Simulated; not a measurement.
# Ca3V2O8, a composed functional: a self-consistent calculation at fixed positions

Program: an electronic-structure code (development build), plane waves with its own PAW datasets. The cell is a slab in vacuum. It was generated, and needn't be a real material.

## Input

Lengths are in Å, energies in eV and positions fractional. Keys for the starting density, mixing and convergence are left out.

```yaml
crystal:
  lattice:
    - [7.076204, 0.0, 0.0]
    - [2.048857, 4.959855, 0.0]
    - [0.0, 0.0, 21.38922437]
  atoms:
    - { symbol: Ca, position: [0.863025, 0.750432, 0.53705459] }
    - { symbol: Ca, position: [0.452531, 0.422714, 0.58123718] }
    - { symbol: Ca, position: [0.307649, 0.01562, 0.48691263] }
    - { symbol: V, position: [0.214437, 0.554657, 0.39739637] }
    - { symbol: V, position: [0.722425, 0.306505, 0.45271454] }
    - { symbol: O, position: [0.221013, 0.542426, 0.488368] }
    - { symbol: O, position: [0.543532, 0.848179, 0.58765503] }
    - { symbol: O, position: [0.794745, 0.256587, 0.60260364] }
    - { symbol: O, position: [0.987586, 0.165598, 0.46813468] }
    - { symbol: O, position: [0.624575, 0.636252, 0.48323258] }
    - { symbol: O, position: [0.136244, 0.375449, 0.59599407] }
    - { symbol: O, position: [0.133059, 0.811469, 0.59279453] }
    - { symbol: O, position: [0.638428, 0.074397, 0.47795602] }
kpoints:
  mp_grid: { grid: [3, 4, 1], shift: [0.0, 0.0, 0.0] }
magnetization:
  spin_polarized: false
scf:
  occupations: { method: fermi_dirac }
  lower_state_search: "off"
hamiltonian:
  pseudopotentials: { kind: paw }
  xc: { exchange: { pbe: 0.55, slater: 0.45 }, correlation: pbesol }
efield:
  axis: 3
  dipole_correction: true
  amplitude: 0.137
basis:
  ecutwfc: 420
```

## Result

- Free energy: -15604.3170 eV per cell, -1200.3321 eV per atom (its zero depends on the PAW datasets)
- Energy extrapolated to zero smearing: -15603.9595 eV per cell
- Valence electrons: 104
- k-points at the start of the run: 7
- Spin: not polarised

Electrons near each atom are the smooth valence density's integral over a sphere (radii in Å: Ca 1.40, V 1.40, O 0.95). The spheres may overlap, only waves up to 11 Å⁻¹ are summed, and the values aren't ionic charges.

| Atom | Electrons |
|---|---|
| Ca 1 | 8.54 |
| Ca 2 | 8.47 |
| Ca 3 | 8.51 |
| V 4 | 11.78 |
| V 5 | 13.85 |
| O 6 | 5.48 |
| O 7 | 5.33 |
| O 8 | 5.23 |
| O 9 | 5.61 |
| O 10 | 5.63 |
| O 11 | 5.24 |
| O 12 | 5.24 |
| O 13 | 5.72 |

Long-wave Fourier components of the smooth valence density, as its integral over the cell times exp(-iG·r), in electrons:

| h k l | d, Å | Re | Im |
|---|---|---|---|
| 0 0 1 | 21.389 | -93.9 | 5.25 |
| 0 0 2 | 10.695 | 67.6 | -7.77 |
| 0 0 3 | 7.130 | -34.8 | 5.75 |
| 1 0 0 | 6.540 | -2.32 | -2.08 |
| 1 0 1 | 6.254 | -0.22 | -1.01 |
| 1 0 -1 | 6.254 | 5.58 | 1.26 |
| 1 0 2 | 5.580 | 0.15 | 6.50 |
| 1 0 -2 | 5.580 | -7.13 | 2.87 |
| 0 0 4 | 5.347 | 6.58 | 0.92 |
| 1 1 0 | 4.970 | 10.4 | 9.85 |
| 0 1 0 | 4.960 | -12.7 | -4.39 |
| 1 1 1 | 4.841 | -6.10 | -9.68 |
| 1 1 -1 | 4.841 | -11.5 | -5.49 |
| 0 1 1 | 4.832 | 8.53 | 7.16 |

This state isn't known to be the ground state.
